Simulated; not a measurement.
# O6Ba2MoMn, a composed functional: a self-consistent calculation at fixed positions

Program: an electronic-structure code (development build), plane waves with its own PAW datasets. The cell is strained, with displaced atoms. It was generated, and needn't be a real material.

## Input

Lengths are in Å, energies in eV and positions fractional. Keys for the starting density, mixing and convergence are left out.

```yaml
crystal:
  lattice:
    - [-0.008607, 3.812845, 4.132855]
    - [4.333834, -0.207631, 4.331879]
    - [4.203096, 3.88113, -0.076892]
  atoms:
    - { symbol: O, position: [0.746381, 0.257014, 0.243236] }
    - { symbol: O, position: [0.281198, 0.753859, 0.26989] }
    - { symbol: O, position: [0.24644, 0.764429, 0.725389] }
    - { symbol: O, position: [0.733501, 0.287509, 0.708572] }
    - { symbol: O, position: [0.3, 0.222878, 0.707912] }
    - { symbol: O, position: [0.738229, 0.744435, 0.245308] }
    - { symbol: Ba, position: [0.221769, 0.270301, 0.256852] }
    - { symbol: Ba, position: [0.746104, 0.745469, 0.752845] }
    - { symbol: Mo, position: [0.511519, 0.506721, 0.492328] }
    - { symbol: Mn, position: [0.976279, 0.973617, 0.030222] }
kpoints:
  mp_grid: { grid: [4, 4, 4], shift: [0.5, 0.5, 0.5] }
magnetization:
  spin_polarized: false
scf:
  occupations: { method: fermi_dirac }
  lower_state_search: "off"
hamiltonian:
  pseudopotentials: { kind: paw }
  xc: { exchange: r2scan, correlation: pbesol }
basis:
  ecutwfc: 500
```

## Result

- Free energy: -24257.9755 eV per cell, -2425.7976 eV per atom (its zero depends on the PAW datasets)
- Energy extrapolated to zero smearing: -24257.8684 eV per cell
- Valence electrons: 85
- k-points at the start of the run: 32
- Spin: not polarised

Electrons near each atom are the smooth valence density's integral over a sphere (radii in Å: O 0.95, Ba 1.40, Mo 1.40, Mn 1.40). The spheres may overlap, only waves up to 11 Å⁻¹ are summed, and the values aren't ionic charges.

| Atom | Electrons |
|---|---|
| O 1 | 5.66 |
| O 2 | 5.80 |
| O 3 | 5.66 |
| O 4 | 5.85 |
| O 5 | 5.64 |
| O 6 | 5.74 |
| Ba 7 | 7.37 |
| Ba 8 | 7.36 |
| Mo 9 | 13.67 |
| Mn 10 | 14.22 |

Long-wave Fourier components of the smooth valence density, as its integral over the cell times exp(-iG·r), in electrons:

| h k l | d, Å | Re | Im |
|---|---|---|---|
| 0 1 0 | 5.008 | 0.74 | 2.77 |
| 0 0 1 | 4.807 | -2.24 | -3.25 |
| 1 0 0 | 4.698 | -0.75 | 2.93 |
| 1 1 1 | 4.675 | -0.71 | 2.38 |
| 0 1 1 | 4.270 | 20.8 | 2.27 |
| 1 1 0 | 4.262 | 20.6 | -0.08 |
| 1 0 1 | 3.943 | 21.9 | -0.12 |
| 1 2 1 | 3.058 | 15.2 | -2.17 |
| 0 1 -1 | 2.995 | 15.3 | 3.42 |
| 1 0 -1 | 2.977 | 15.2 | 5.38 |
| 1 -1 0 | 2.945 | 14.8 | -2.88 |
| 1 1 2 | 2.851 | 15.0 | 0.53 |
| 2 1 1 | 2.803 | 14.6 | 4.27 |
| 1 2 0 | 2.630 | 2.77 | 5.64 |

This state isn't known to be the ground state.
